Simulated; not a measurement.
# ZnCa2N2Tl4Li4, a composed functional: a self-consistent calculation at fixed positions

Program: an electronic-structure code (development build), plane waves with its own PAW datasets. The cell is a stack of two films. It was generated, and needn't be a real material.

## Input

Lengths are in Å, energies in eV and positions fractional. Keys for the starting density, mixing and convergence are left out.

```yaml
crystal:
  lattice:
    - [3.581059, 0.038891, -0.01921]
    - [0.046775, 4.19274, -0.009663]
    - [-0.08998, -0.037632, 16.414117]
  atoms:
    - { symbol: Zn, position: [0.523742, 0.738107, 0.279353] }
    - { symbol: Ca, position: [0.532504, 0.773258, 0.063508] }
    - { symbol: Ca, position: [0.003039, 0.279797, 0.178094] }
    - { symbol: "N", position: [0.536368, 0.764156, 0.189129] }
    - { symbol: "N", position: [0.038449, 0.250891, 0.044985] }
    - { symbol: Tl, position: [0.820218, 0.630538, 0.420437] }
    - { symbol: Tl, position: [0.791164, 0.139055, 0.587033] }
    - { symbol: Tl, position: [0.770616, 0.655641, 0.754921] }
    - { symbol: Tl, position: [0.79667, 0.131204, 0.917525] }
    - { symbol: Li, position: [0.298026, 0.143031, 0.413397] }
    - { symbol: Li, position: [0.273311, 0.661826, 0.579761] }
    - { symbol: Li, position: [0.294466, 0.159729, 0.752199] }
    - { symbol: Li, position: [0.301732, 0.640676, 0.917978] }
kpoints:
  mp_grid: { grid: [5, 4, 2], shift: [0.0, 0.5, 0.5] }
magnetization:
  spin_polarized: false
scf:
  occupations: { method: fermi_dirac }
  lower_state_search: "off"
hamiltonian:
  pseudopotentials: { kind: paw }
  xc: { exchange: b88, correlation: lda }
basis:
  ecutwfc: 420
```

## Result

- Free energy: -54991.6747 eV per cell, -4230.1288 eV per atom (its zero depends on the PAW datasets)
- Energy extrapolated to zero smearing: -54991.5980 eV per cell
- Valence electrons: 106
- k-points at the start of the run: 20
- Spin: not polarised

Electrons near each atom are the smooth valence density's integral over a sphere (radii in Å: Zn 1.40, Ca 1.40, N 1.02, Tl 1.40, Li 1.40). The spheres may overlap, only waves up to 11 Å⁻¹ are summed, and the values aren't ionic charges.

| Atom | Electrons |
|---|---|
| Zn 1 | 12.71 |
| Ca 2 | 8.76 |
| Ca 3 | 8.61 |
| N 4 | 5.28 |
| N 5 | 4.70 |
| Tl 6 | 11.45 |
| Tl 7 | 11.39 |
| Tl 8 | 11.39 |
| Tl 9 | 11.45 |
| Li 10 | 2.68 |
| Li 11 | 2.70 |
| Li 12 | 2.70 |
| Li 13 | 2.74 |

Long-wave Fourier components of the smooth valence density, as its integral over the cell times exp(-iG·r), in electrons:

| h k l | d, Å | Re | Im |
|---|---|---|---|
| 0 0 1 | 16.413 | 4.63 | -6.42 |
| 0 0 2 | 8.207 | -1.75 | -2.58 |
| 0 0 3 | 5.471 | -1.43 | 1.55 |
| 0 1 0 | 4.192 | 0.10 | 10.4 |
| 0 0 4 | 4.103 | 1.76 | 2.84 |
| 0 1 -1 | 4.066 | -5.69 | -9.40 |
| 0 1 1 | 4.057 | 15.5 | -0.67 |
| 0 1 -2 | 3.740 | 14.8 | -9.32 |
| 0 1 2 | 3.727 | -0.57 | -17.9 |
| 1 0 0 | 3.580 | -2.08 | 26.2 |
| 1 0 -1 | 3.506 | 5.58 | -13.1 |
| 1 0 1 | 3.490 | -8.90 | 4.87 |
| 0 1 -3 | 3.335 | -10.1 | -8.66 |
| 0 1 3 | 3.320 | 14.1 | 18.8 |

This state isn't known to be the ground state.
